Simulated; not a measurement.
# Ba4Ge2Ga2N2, a composed functional: a self-consistent calculation at fixed positions

Program: an electronic-structure code (development build), plane waves with its own PAW datasets. The cell is strained, with displaced atoms. It was generated, and needn't be a real material.

## Input

Lengths are in Å, energies in eV and positions fractional. Keys for the starting density, mixing and convergence are left out.

```yaml
crystal:
  lattice:
    - [7.039451, -0.000891, -0.006003]
    - [-0.000518, 4.103125, 0.006991]
    - [-2.93257, 0.015006, 8.566733]
  atoms:
    - { symbol: Ba, position: [0.800219, 0.238506, 0.03158] }
    - { symbol: Ba, position: [0.186352, 0.774506, 0.971199] }
    - { symbol: Ba, position: [0.82213, 0.231007, 0.635855] }
    - { symbol: Ba, position: [0.204784, 0.758363, 0.389635] }
    - { symbol: Ge, position: [0.349182, 0.225714, 0.706757] }
    - { symbol: Ge, position: [0.642501, 0.72589, 0.309676] }
    - { symbol: Ga, position: [0.455548, 0.274632, 0.272299] }
    - { symbol: Ga, position: [0.533275, 0.749067, 0.749391] }
    - { symbol: "N", position: [0.187273, 0.20781, 0.185723] }
    - { symbol: "N", position: [0.775465, 0.725997, 0.813469] }
kpoints:
  mp_grid: { grid: [3, 5, 2], shift: [0.0, 0.5, 0.5] }
magnetization:
  spin_polarized: false
scf:
  occupations: { method: fermi_dirac }
  lower_state_search: "off"
hamiltonian:
  pseudopotentials: { kind: paw }
  xc: { exchange: r2scan, correlation: pbesol }
basis:
  ecutwfc: 500
```

## Result

- Free energy: -40883.6076 eV per cell, -4088.3608 eV per atom (its zero depends on the PAW datasets)
- Energy extrapolated to zero smearing: -40883.6038 eV per cell
- Valence electrons: 104
- k-points at the start of the run: 15
- Spin: not polarised

Electrons near each atom are the smooth valence density's integral over a sphere (radii in Å: Ba 1.40, Ge 1.40, Ga 1.40, N 1.02). The spheres may overlap, only waves up to 11 Å⁻¹ are summed, and the values aren't ionic charges.

| Atom | Electrons |
|---|---|
| Ba 1 | 7.45 |
| Ba 2 | 7.43 |
| Ba 3 | 7.43 |
| Ba 4 | 7.47 |
| Ge 5 | 13.15 |
| Ge 6 | 13.13 |
| Ga 7 | 12.72 |
| Ga 8 | 13.26 |
| N 9 | 4.93 |
| N 10 | 5.12 |

Long-wave Fourier components of the smooth valence density, as its integral over the cell times exp(-iG·r), in electrons:

| h k l | d, Å | Re | Im |
|---|---|---|---|
| 0 0 1 | 8.564 | -1.90 | 1.39 |
| 1 0 0 | 6.658 | -25.2 | -1.20 |
| 1 0 -1 | 6.349 | 10.7 | 0.84 |
| 1 0 1 | 4.585 | 7.34 | 0.69 |
| 1 0 -2 | 4.291 | 35.4 | 5.95 |
| 0 0 2 | 4.282 | -34.7 | 4.52 |
| 0 1 0 | 4.103 | 0.94 | 0.18 |
| 0 1 1 | 3.705 | -0.87 | 3.15 |
| 0 1 -1 | 3.695 | 3.00 | -3.70 |
| 2 0 -1 | 3.512 | 13.4 | -0.36 |
| 1 1 0 | 3.494 | -10.1 | -5.73 |
| 1 -1 0 | 3.492 | 15.2 | -1.93 |
| 1 -1 -1 | 3.449 | 1.54 | 3.24 |
| 1 1 -1 | 3.443 | -1.34 | 3.19 |

This state isn't known to be the ground state.
